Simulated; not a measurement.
# Rh2Fe2, r2SCAN +U with spin-orbit coupling: a self-consistent calculation at fixed positions

Program: an electronic-structure code (development build), plane waves with its own PAW datasets. The cell is strained, with displaced atoms. It was generated, and needn't be a real material.

## Input

Lengths are in Å, energies in eV and positions fractional. Keys for the starting density, mixing and convergence are left out.

```yaml
crystal:
  lattice:
    - [2.967989, -0.008467, -3.104061]
    - [0.049311, 2.951084, 0.057778]
    - [3.088553, 0.107088, 3.224626]
  atoms:
    - { symbol: Rh, position: [0.934699, 0.564207, 0.47389] }
    - { symbol: Rh, position: [0.4626, 0.499779, 0.966449] }
    - { symbol: Fe, position: [0.986415, 0.058811, 0.105769] }
    - { symbol: Fe, position: [0.486864, 0.943518, 0.512684] }
kpoints:
  mp_grid: { grid: [4, 6, 4], shift: [0.0, 0.5, 0.0] }
magnetization:
  noncollinear: true
  spin_orbit: true
scf:
  occupations: { method: fermi_dirac, width: 0.0154 }
hamiltonian:
  pseudopotentials: { kind: paw_fr }
  xc: r2scan
  hubbard:
    projectors: all-electron-ortho-atomic
    sites: [{ species: Fe, l: d, u_eff: 7.08 }]
    double_counting: amf
basis:
  ecutwfc: 500
```

## Result

- Free energy: -21789.0344 eV per cell, -5447.2586 eV per atom (its zero depends on the PAW datasets)
- Energy extrapolated to zero smearing: -21789.0330 eV per cell
- Valence electrons: 66
- k-points at the start of the run: 48
- Spin: spinor wavefunctions, with every site's spin moment under 0.01 μB

Electrons near each atom are the smooth valence density's integral over a sphere (radii in Å: Rh 1.40, Fe 1.40). The spheres may overlap, only waves up to 11 Å⁻¹ are summed, and the values aren't ionic charges.

| Atom | Electrons |
|---|---|
| Rh 1 | 16.75 |
| Rh 2 | 16.39 |
| Fe 3 | 15.91 |
| Fe 4 | 15.72 |

Eigenvalues of the Hubbard occupation matrices (spin and orbital together):

- Fe 3 3d: 0.11 0.11 0.13 0.13 0.96 0.96 0.98 0.98 0.99 0.99
- Fe 4 3d: 0.08 0.08 0.14 0.14 0.97 0.97 0.98 0.98 0.99 0.99

Long-wave Fourier components of the smooth valence density, as the integral over the cell of the density times exp(-iG·r), in electrons:

| h k l | d, Å | Re | Im |
|---|---|---|---|
| 0 0 1 | 4.457 | -2.94 | -6.62 |
| 1 0 0 | 4.290 | -0.76 | 2.28 |
| 1 0 -1 | 3.161 | -2.09 | 6.85 |
| 1 0 1 | 3.025 | 2.08 | -16.8 |
| 0 1 0 | 2.948 | 0.61 | 4.04 |
| 0 1 1 | 2.517 | -4.65 | -15.6 |
| 1 -1 0 | 2.433 | 1.88 | 2.69 |
| 1 1 0 | 2.427 | 0.26 | -4.98 |
| 0 1 -1 | 2.405 | -0.65 | -4.14 |
| 0 0 2 | 2.228 | 25.8 | -4.63 |
| 1 -1 -1 | 2.197 | 26.6 | 11.3 |
| 1 1 1 | 2.146 | 27.5 | 0.38 |
| 2 0 0 | 2.145 | 29.2 | 11.7 |
| 1 1 -1 | 2.117 | 30.3 | 6.66 |

A later search on this cell and these settings reached a state 1023 meV per atom lower, so the state above isn't the ground state.
